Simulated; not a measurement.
# O4P4, PBEsol: a self-consistent calculation at fixed positions

Program: an electronic-structure code (development build), plane waves with its own PAW datasets. The cell is a known structure type with other elements put in, at an estimated volume. It was generated, and needn't be a real material.

## Input

Lengths are in Å, energies in eV and positions fractional. Keys for the starting density, mixing and convergence are left out.

```yaml
crystal:
  lattice:
    - [5.523456, 0.0, 0.0]
    - [0.0, 4.945653, 0.0]
    - [0.0, 0.0, 2.949085]
  atoms:
    - { symbol: O, position: [0.2, 0.005, 0.25] }
    - { symbol: O, position: [0.8, 0.995, 0.75] }
    - { symbol: O, position: [0.7, 0.495, 0.75] }
    - { symbol: O, position: [0.3, 0.505, 0.25] }
    - { symbol: P, position: [0.57, 0.19, 0.25] }
    - { symbol: P, position: [0.43, 0.81, 0.75] }
    - { symbol: P, position: [0.07, 0.31, 0.75] }
    - { symbol: P, position: [0.93, 0.69, 0.25] }
kpoints:
  mp_grid: { grid: [3, 4, 6], shift: [0.0, 0.5, 0.5] }
magnetization:
  spin_polarized: false
scf:
  occupations: { method: cold, width: 0.0123 }
  lower_state_search: "off"
hamiltonian:
  pseudopotentials: { kind: paw }
  xc: pbesol
basis:
  ecutwfc: 420
```

## Result

- Free energy: -5191.2267 eV per cell, -648.9033 eV per atom (its zero depends on the PAW datasets)
- Energy extrapolated to zero smearing: -5191.2265 eV per cell
- Valence electrons: 44
- k-points at the start of the run: 12
- Spin: not polarised

Electrons near each atom are the smooth valence density's integral over a sphere (radii in Å: O 0.95, P 1.39). The spheres may overlap, only waves up to 11 Å⁻¹ are summed, and the values aren't ionic charges.

| Atom | Electrons |
|---|---|
| O 1 | 5.58 |
| O 2 | 5.58 |
| O 3 | 5.58 |
| O 4 | 5.58 |
| P 5 | 4.48 |
| P 6 | 4.48 |
| P 7 | 4.48 |
| P 8 | 4.48 |

Long-wave Fourier components of the smooth valence density, as its integral over the cell times exp(-iG·r), in electrons:

| h k l | d, Å | Re | Im |
|---|---|---|---|
| 1 1 0 | 3.684 | 2.73 | 0.00 |
| 1 -1 0 | 3.684 | 2.73 | 0.00 |
| 2 0 0 | 2.762 | -9.72 | 0.00 |
| 1 0 1 | 2.602 | -13.2 | 0.00 |
| 1 0 -1 | 2.602 | 13.2 | 0.00 |
| 0 2 0 | 2.473 | 12.5 | 0.00 |
| 2 1 0 | 2.411 | -2.70 | 0.00 |
| 2 -1 0 | 2.411 | 2.70 | 0.00 |
| 1 1 1 | 2.302 | 2.13 | 0.00 |
| 1 1 -1 | 2.302 | -2.13 | 0.00 |
| 1 -1 1 | 2.302 | -2.13 | 0.00 |
| 1 -1 -1 | 2.302 | 2.13 | 0.00 |
| 1 2 0 | 2.257 | -0.10 | 0.00 |
| 1 -2 0 | 2.257 | 0.10 | 0.00 |

This state isn't known to be the ground state.
